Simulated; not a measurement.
# Br2O6N2, a composed functional: a self-consistent calculation at fixed positions

Program: an electronic-structure code (development build), plane waves with its own PAW datasets. The cell is a known structure type with other elements put in, at an estimated volume. It was generated, and needn't be a real material.

## Input

Lengths are in Å, energies in eV and positions fractional. Keys for the starting density, mixing and convergence are left out.

```yaml
crystal:
  lattice:
    - [5.311057, 0.0, 0.0]
    - [0.0, 4.855583, 0.0]
    - [0.0, 0.0, 4.496639]
  atoms:
    - { symbol: Br, position: [0.0, 0.5, 0.6] }
    - { symbol: Br, position: [0.5, 0.0, 0.4] }
    - { symbol: O, position: [0.0, 0.0, 0.26] }
    - { symbol: O, position: [0.5, 0.5, 0.74] }
    - { symbol: O, position: [0.19, 0.0, 0.87] }
    - { symbol: O, position: [0.81, 0.0, 0.87] }
    - { symbol: O, position: [0.69, 0.5, 0.13] }
    - { symbol: O, position: [0.31, 0.5, 0.13] }
    - { symbol: "N", position: [0.0, 0.0, 0.0] }
    - { symbol: "N", position: [0.5, 0.5, 0.0] }
kpoints:
  mp_grid: { grid: [4, 4, 4], shift: [0.5, 0.5, 0.5] }
magnetization:
  spin_polarized: false
scf:
  occupations: { method: fermi_dirac }
  lower_state_search: "off"
hamiltonian:
  pseudopotentials: { kind: paw }
  xc: { exchange: b88, correlation: vwn5 }
basis:
  ecutwfc: 420
```

## Result

- Free energy: -9889.5910 eV per cell, -988.9591 eV per atom (its zero depends on the PAW datasets)
- Energy extrapolated to zero smearing: -9889.4077 eV per cell
- Valence electrons: 60
- k-points at the start of the run: 8
- Spin: not polarised

Electrons near each atom are the smooth valence density's integral over a sphere (radii in Å: Br 1.40, O 0.95, N 1.02). The spheres may overlap, only waves up to 11 Å⁻¹ are summed, and the values aren't ionic charges.

| Atom | Electrons |
|---|---|
| Br 1 | 5.77 |
| Br 2 | 5.77 |
| O 3 | 6.14 |
| O 4 | 6.14 |
| O 5 | 6.19 |
| O 6 | 6.19 |
| O 7 | 6.19 |
| O 8 | 6.19 |
| N 9 | 7.81 |
| N 10 | 7.81 |

Long-wave Fourier components of the smooth valence density, as its integral over the cell times exp(-iG·r), in electrons:

| h k l | d, Å | Re | Im |
|---|---|---|---|
| 0 0 1 | 4.497 | 13.7 | 0.00 |
| 1 1 0 | 3.584 | 16.1 | 0.00 |
| 1 -1 0 | 3.584 | 16.1 | 0.00 |
| 1 0 1 | 3.432 | 0.00 | -0.23 |
| 1 0 -1 | 3.432 | 0.00 | 0.23 |
| 0 1 1 | 3.299 | 0.00 | 0.51 |
| 0 1 -1 | 3.299 | 0.00 | -0.51 |
| 1 1 1 | 2.803 | 13.0 | 0.00 |
| 1 1 -1 | 2.803 | 13.0 | 0.00 |
| 1 -1 1 | 2.803 | 13.0 | 0.00 |
| 1 -1 -1 | 2.803 | 13.0 | 0.00 |
| 2 0 0 | 2.655 | 5.78 | 0.00 |
| 0 2 0 | 2.428 | 30.6 | 0.00 |
| 2 0 1 | 2.287 | -5.59 | 0.00 |

This state isn't known to be the ground state.
